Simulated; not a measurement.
# Be2Ru4, PBE with spin-orbit coupling: a self-consistent calculation at fixed positions

Program: an electronic-structure code (development build), plane waves with its own PAW datasets. The cell is a known structure type with other elements put in, at an estimated volume. It was generated, and needn't be a real material.

## Input

Lengths are in Å, energies in eV and positions fractional. Keys for the starting density, mixing and convergence are left out.

```yaml
crystal:
  lattice:
    - [0.0, 3.288636, 3.288636]
    - [3.288636, 0.0, 3.288636]
    - [3.288636, 3.288636, 0.0]
  atoms:
    - { symbol: Be, position: [0.0, 0.0, 0.0] }
    - { symbol: Be, position: [0.25, 0.25, 0.25] }
    - { symbol: Ru, position: [0.625, 0.625, 0.625], spin: 2, spin_axis: [0.70711, 0.70711, 0.0] }
    - { symbol: Ru, position: [0.125, 0.625, 0.625], spin: 2, spin_axis: [0.70711, 0.70711, 0.0] }
    - { symbol: Ru, position: [0.625, 0.625, 0.125], spin: 2, spin_axis: [0.70711, 0.70711, 0.0] }
    - { symbol: Ru, position: [0.625, 0.125, 0.625], spin: 2, spin_axis: [0.70711, 0.70711, 0.0] }
kpoints:
  mp_grid: { grid: [5, 5, 5], shift: [0.0, 0.0, 0.0] }
magnetization:
  noncollinear: true
  spin_orbit: true
scf:
  occupations: { method: fermi_dirac }
hamiltonian:
  pseudopotentials: { kind: paw_fr }
  xc: pbe
basis:
  ecutwfc: 420
```

## Result

- Free energy: -23699.6101 eV per cell, -3949.9350 eV per atom (its zero depends on the PAW datasets)
- Energy extrapolated to zero smearing: -23699.5087 eV per cell
- Valence electrons: 68
- k-points at the start of the run: 27
- Spin: spinor wavefunctions, with every site's spin moment under 0.01 μB

Electrons near each atom are the smooth valence density's integral over a sphere (radii in Å: Be 1.31, Ru 1.40). The spheres may overlap, only waves up to 11 Å⁻¹ are summed, and the values aren't ionic charges.

| Atom | Electrons |
|---|---|
| Be 1 | 1.79 |
| Be 2 | 1.79 |
| Ru 3 | 16.29 |
| Ru 4 | 16.29 |
| Ru 5 | 16.29 |
| Ru 6 | 16.29 |

Long-wave Fourier components of the smooth valence density, as its integral over the cell times exp(-iG·r), in electrons:

| h k l | d, Å | Re | Im |
|---|---|---|---|
| 0 0 1 | 3.797 | -15.4 | 15.4 |
| 0 1 0 | 3.797 | -15.4 | 15.4 |
| 1 0 0 | 3.797 | -15.4 | 15.4 |
| 1 1 1 | 3.797 | -15.4 | -15.4 |
| 0 1 -1 | 2.325 | 0.27 | 0.00 |
| 1 0 -1 | 2.325 | 0.27 | 0.00 |
| 1 1 2 | 2.325 | 0.27 | 0.00 |
| 1 2 1 | 2.325 | 0.27 | 0.00 |
| 1 -1 0 | 2.325 | 0.27 | 0.00 |
| 2 1 1 | 2.325 | 0.27 | 0.00 |
| 0 1 2 | 1.983 | 8.02 | 8.02 |
| 0 2 1 | 1.983 | 8.02 | 8.02 |
| 1 0 2 | 1.983 | 8.02 | 8.02 |
| 1 1 -1 | 1.983 | 8.02 | -8.02 |

This state isn't known to be the ground state.
